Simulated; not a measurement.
# S4Ag, r2SCAN: a self-consistent calculation at fixed positions

Program: an electronic-structure code (development build), plane waves with its own PAW datasets. The system is an isolated atom, molecule or cluster in a periodic box.

## Input

Lengths are in Å, energies in eV and positions fractional. Keys for the starting density, mixing and convergence are left out.

```yaml
crystal:
  lattice:
    - [15.264456, 0.0, 0.0]
    - [0.0, 15.220029, 0.0]
    - [0.0, 0.0, 15.436659]
  atoms:
    - { symbol: S, position: [0.571045885, 0.389734973, 0.375088112] }
    - { symbol: Ag, position: [0.531474098, 0.47871154, 0.52033264] }
    - { symbol: S, position: [0.57240306, 0.619573186, 0.454751373] }
    - { symbol: S, position: [0.620680411, 0.380426814, 0.624911888] }
    - { symbol: S, position: [0.379319589, 0.408394324, 0.546356386] }
kpoints:
  mp_grid: { grid: [1, 1, 1], shift: [0.0, 0.0, 0.0] }
magnetization:
  spin_polarized: false
scf:
  occupations: { method: gaussian, width: 0.0111 }
  lower_state_search: "off"
hamiltonian:
  pseudopotentials: { kind: paw }
  xc: r2scan
total_charge: 1
basis:
  ecutwfc: 500
```

## Result

- Free energy: -11207.9067 eV per cell, -2241.5813 eV per atom (its zero depends on the PAW datasets)
- Energy extrapolated to zero smearing: -11207.8989 eV per cell
- Valence electrons: 42
- k-points at the start of the run: 1
- Spin: not polarised

Electrons near each atom are the smooth valence density's integral over a sphere (radii in Å: S 1.32, Ag 1.40). The spheres may overlap, only waves up to 11 Å⁻¹ are summed, and the values aren't ionic charges.

| Atom | Electrons |
|---|---|
| S 1 | 4.65 |
| Ag 2 | 17.82 |
| S 3 | 4.75 |
| S 4 | 4.70 |
| S 5 | 4.71 |

Long-wave Fourier components of the smooth valence density, as its integral over the cell times exp(-iG·r), in electrons:

| h k l | d, Å | Re | Im |
|---|---|---|---|
| 0 0 1 | 15.437 | -37.1 | 2.36 |
| 1 0 0 | 15.264 | -36.4 | 8.51 |
| 0 1 0 | 15.220 | -35.6 | -9.11 |
| 1 0 1 | 10.854 | 32.7 | -7.94 |
| 1 0 -1 | 10.854 | 32.1 | -5.22 |
| 0 1 1 | 10.838 | 34.2 | 4.52 |
| 0 1 -1 | 10.838 | 29.5 | 9.11 |
| 1 1 0 | 10.778 | 32.0 | 0.35 |
| 1 -1 0 | 10.778 | 30.3 | -13.7 |
| 1 1 1 | 8.837 | -29.8 | 2.23 |
| 1 1 -1 | 8.837 | -26.3 | -2.15 |
| 1 -1 1 | 8.837 | -27.0 | 11.4 |
| 1 -1 -1 | 8.837 | -29.6 | 9.70 |
| 0 0 2 | 7.718 | 25.7 | -4.44 |

This state isn't known to be the ground state.
